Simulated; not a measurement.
# Ge2Se4, revPBE: a self-consistent calculation at fixed positions

Program: an electronic-structure code (development build), plane waves with its own PAW datasets. The cell is strained, with displaced atoms. It was generated, and needn't be a real material.

## Input

Lengths are in Å, energies in eV and positions fractional. Keys for the starting density, mixing and convergence are left out.

```yaml
crystal:
  lattice:
    - [0.030219, 5.673683, -0.023976]
    - [5.727416, 0.030219, 0.008354]
    - [2.87128, 2.873581, -5.039988]
  atoms:
    - { symbol: Ge, position: [0.489088, 0.505126, 0.989659] }
    - { symbol: Se, position: [0.388978, 0.883307, 0.736731] }
    - { symbol: Se, position: [0.103848, 0.146547, 0.244113] }
    - { symbol: Se, position: [0.885986, 0.392744, 0.7531] }
    - { symbol: Se, position: [0.653236, 0.639734, 0.230494] }
    - { symbol: Ge, position: [0.256278, 0.749101, 0.520727] }
kpoints:
  mp_grid: { grid: [4, 4, 4], shift: [0.0, 0.0, 0.0] }
magnetization:
  spin_polarized: false
scf:
  occupations: { method: fermi_dirac, width: 0.0715 }
  lower_state_search: "off"
hamiltonian:
  pseudopotentials: { kind: paw }
  xc: revpbe
basis:
  ecutwfc: 420
```

## Result

- Free energy: -30492.7070 eV per cell, -5082.1178 eV per atom (its zero depends on the PAW datasets)
- Energy extrapolated to zero smearing: -30492.7069 eV per cell
- Valence electrons: 92
- k-points at the start of the run: 36
- Spin: not polarised

Electrons near each atom are the smooth valence density's integral over a sphere (radii in Å: Ge 1.40, Se 1.40). The spheres may overlap, only waves up to 11 Å⁻¹ are summed, and the values aren't ionic charges.

| Atom | Electrons |
|---|---|
| Ge 1 | 13.10 |
| Se 2 | 15.14 |
| Se 3 | 14.93 |
| Se 4 | 15.07 |
| Se 5 | 14.91 |
| Ge 6 | 13.06 |

Long-wave Fourier components of the smooth valence density, as its integral over the cell times exp(-iG·r), in electrons:

| h k l | d, Å | Re | Im |
|---|---|---|---|
| 0 0 1 | 5.032 | 1.39 | 2.32 |
| 0 1 0 | 4.984 | -12.8 | 12.4 |
| 0 1 1 | 4.971 | -16.0 | -12.3 |
| 1 0 1 | 4.960 | -6.55 | 8.77 |
| 1 0 0 | 4.924 | -9.27 | -9.42 |
| 1 1 1 | 4.052 | -0.04 | 1.11 |
| 1 -1 0 | 4.009 | -0.52 | 3.80 |
| 1 1 2 | 3.162 | 20.8 | 43.4 |
| 1 1 0 | 3.150 | 13.1 | -44.2 |
| 1 -1 1 | 3.148 | 24.1 | -44.4 |
| 1 -1 -1 | 3.123 | 20.0 | 45.2 |
| 1 0 2 | 2.898 | -14.1 | -10.4 |
| 0 1 -1 | 2.898 | -8.44 | -8.20 |
| 0 1 2 | 2.891 | -3.35 | 7.61 |

This state isn't known to be the ground state.
